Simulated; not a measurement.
# BaTiO3, HSE06: a self-consistent calculation at fixed positions

Program: an electronic-structure code (development build), plane waves with its own PAW datasets. The cell matches entry 1559963 of the Crystallography Open Database, at 1.024 times its volume per atom.

## Input

Lengths are in Å, energies in eV and positions fractional. Keys for the starting density, mixing and convergence are left out.

```yaml
crystal:
  lattice:
    - [4.06729562, 0.0, 0.0]
    - [0.0, 4.06729562, 0.0]
    - [0.0, 0.0, 4.06729562]
  atoms:
    - { symbol: Ba, position: [0.0, 0.0, 0.0] }
    - { symbol: Ti, position: [0.5, 0.5, 0.5], spin: 1.0 }
    - { symbol: O, position: [0.5, 0.5, 0.0] }
    - { symbol: O, position: [0.0, 0.5, 0.5] }
    - { symbol: O, position: [0.5, 0.0, 0.5] }
kpoints:
  mp_grid: { grid: [3, 3, 3], shift: [0, 0, 0] }
magnetization:
  spin_polarized: true
scf:
  occupations: { method: fermi_dirac }
hamiltonian:
  pseudopotentials: { kind: paw }
  xc: hse06
basis:
  ecutwfc: 420
```

## Result

The hybrid ran on the mesh above. Its free energy and density were then corrected to a 5×5×5 mesh, by adding the change that a PBE run showed between the two meshes.

- Free energy: -10163.3085 eV per cell, -2032.6617 eV per atom (its zero depends on the PAW datasets)
- Valence electrons: 40
- k-points at the start of the run: 4
- Spin: collinear, with every site's spin moment under 0.01 μB

Electrons near each atom are the smooth valence density's integral over a sphere (radii in Å: Ba 1.40, Ti 1.40, O 0.95). The spheres may overlap, only waves up to 11 Å⁻¹ are summed, and the values aren't ionic charges.

| Atom | Electrons |
|---|---|
| Ba 1 | 7.40 |
| Ti 2 | 11.33 |
| O 3 | 5.71 |
| O 4 | 5.71 |
| O 5 | 5.71 |

Long-wave Fourier components of the smooth valence density, as its integral over the cell times exp(-iG·r), in electrons:

| h k l | d, Å | Re | Im |
|---|---|---|---|
| 0 0 1 | 4.067 | -8.47 | 0.00 |
| 0 1 0 | 4.067 | -8.47 | 0.00 |
| 1 0 0 | 4.067 | -8.47 | 0.00 |
| 0 1 1 | 2.876 | 5.55 | 0.00 |
| 0 1 -1 | 2.876 | 5.55 | 0.00 |
| 1 0 1 | 2.876 | 5.55 | 0.00 |
| 1 0 -1 | 2.876 | 5.55 | 0.00 |
| 1 1 0 | 2.876 | 5.55 | 0.00 |
| 1 -1 0 | 2.876 | 5.55 | 0.00 |
| 1 1 1 | 2.348 | 7.34 | 0.00 |
| 1 1 -1 | 2.348 | 7.34 | 0.00 |
| 1 -1 1 | 2.348 | 7.34 | 0.00 |
| 1 -1 -1 | 2.348 | 7.34 | 0.00 |
| 0 0 2 | 2.034 | 15.2 | 0.00 |

This state isn't known to be the ground state. A hybrid can settle in a wrong state on a partly filled d or f shell, so these values are doubtful.
